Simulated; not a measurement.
# NaBr6YRb2, r2SCAN: a self-consistent calculation at fixed positions

Program: an electronic-structure code (development build), plane waves with its own PAW datasets. The cell is a known structure type with other elements put in, at an estimated volume. It was generated, and needn't be a real material.

## Input

Lengths are in Å, energies in eV and positions fractional. Keys for the starting density, mixing and convergence are left out.

```yaml
crystal:
  lattice:
    - [0.0, 5.669446, 5.669446]
    - [5.669446, 0.0, 5.669446]
    - [5.669446, 5.669446, 0.0]
  atoms:
    - { symbol: Na, position: [0.5, 0.5, 0.5] }
    - { symbol: Br, position: [0.7554, 0.2446, 0.2446] }
    - { symbol: Br, position: [0.2446, 0.7554, 0.2446] }
    - { symbol: Br, position: [0.2446, 0.7554, 0.7554] }
    - { symbol: Br, position: [0.7554, 0.2446, 0.7554] }
    - { symbol: Br, position: [0.2446, 0.2446, 0.7554] }
    - { symbol: Br, position: [0.7554, 0.7554, 0.2446] }
    - { symbol: "Y", position: [0.0, 0.0, 0.0] }
    - { symbol: Rb, position: [0.25, 0.25, 0.25] }
    - { symbol: Rb, position: [0.75, 0.75, 0.75] }
kpoints:
  mp_grid: { grid: [3, 3, 3], shift: [0.0, 0.0, 0.0] }
magnetization:
  spin_polarized: false
scf:
  occupations: { method: fermi_dirac }
  lower_state_search: "off"
hamiltonian:
  pseudopotentials: { kind: paw }
  xc: r2scan
basis:
  ecutwfc: 500
```

## Result

- Free energy: -28681.9651 eV per cell, -2868.1965 eV per atom (its zero depends on the PAW datasets)
- Energy extrapolated to zero smearing: -28681.9651 eV per cell
- Valence electrons: 80
- k-points at the start of the run: 4
- Spin: not polarised

Electrons near each atom are the smooth valence density's integral over a sphere (radii in Å: Na 1.40, Br 1.40, Y 1.40, Rb 1.40). The spheres may overlap, only waves up to 11 Å⁻¹ are summed, and the values aren't ionic charges.

| Atom | Electrons |
|---|---|
| Na 1 | 8.25 |
| Br 2 | 6.14 |
| Br 3 | 6.14 |
| Br 4 | 6.14 |
| Br 5 | 6.14 |
| Br 6 | 6.14 |
| Br 7 | 6.14 |
| Y 8 | 8.77 |
| Rb 9 | 7.42 |
| Rb 10 | 7.42 |

Long-wave Fourier components of the smooth valence density, as its integral over the cell times exp(-iG·r), in electrons:

| h k l | d, Å | Re | Im |
|---|---|---|---|
| 0 0 1 | 6.546 | 1.94 | 0.00 |
| 0 1 0 | 6.546 | 1.94 | 0.00 |
| 1 0 0 | 6.546 | 1.94 | 0.00 |
| 1 1 1 | 6.546 | 1.94 | 0.00 |
| 0 1 1 | 5.669 | 13.8 | 0.00 |
| 1 0 1 | 5.669 | 13.8 | 0.00 |
| 1 1 0 | 5.669 | 13.8 | 0.00 |
| 0 1 -1 | 4.009 | 16.4 | 0.00 |
| 1 0 -1 | 4.009 | 16.4 | 0.00 |
| 1 1 2 | 4.009 | 16.4 | 0.00 |
| 1 2 1 | 4.009 | 16.4 | 0.00 |
| 1 -1 0 | 4.009 | 16.4 | 0.00 |
| 2 1 1 | 4.009 | 16.4 | 0.00 |
| 0 1 2 | 3.419 | -1.30 | 0.00 |

This state isn't known to be the ground state.
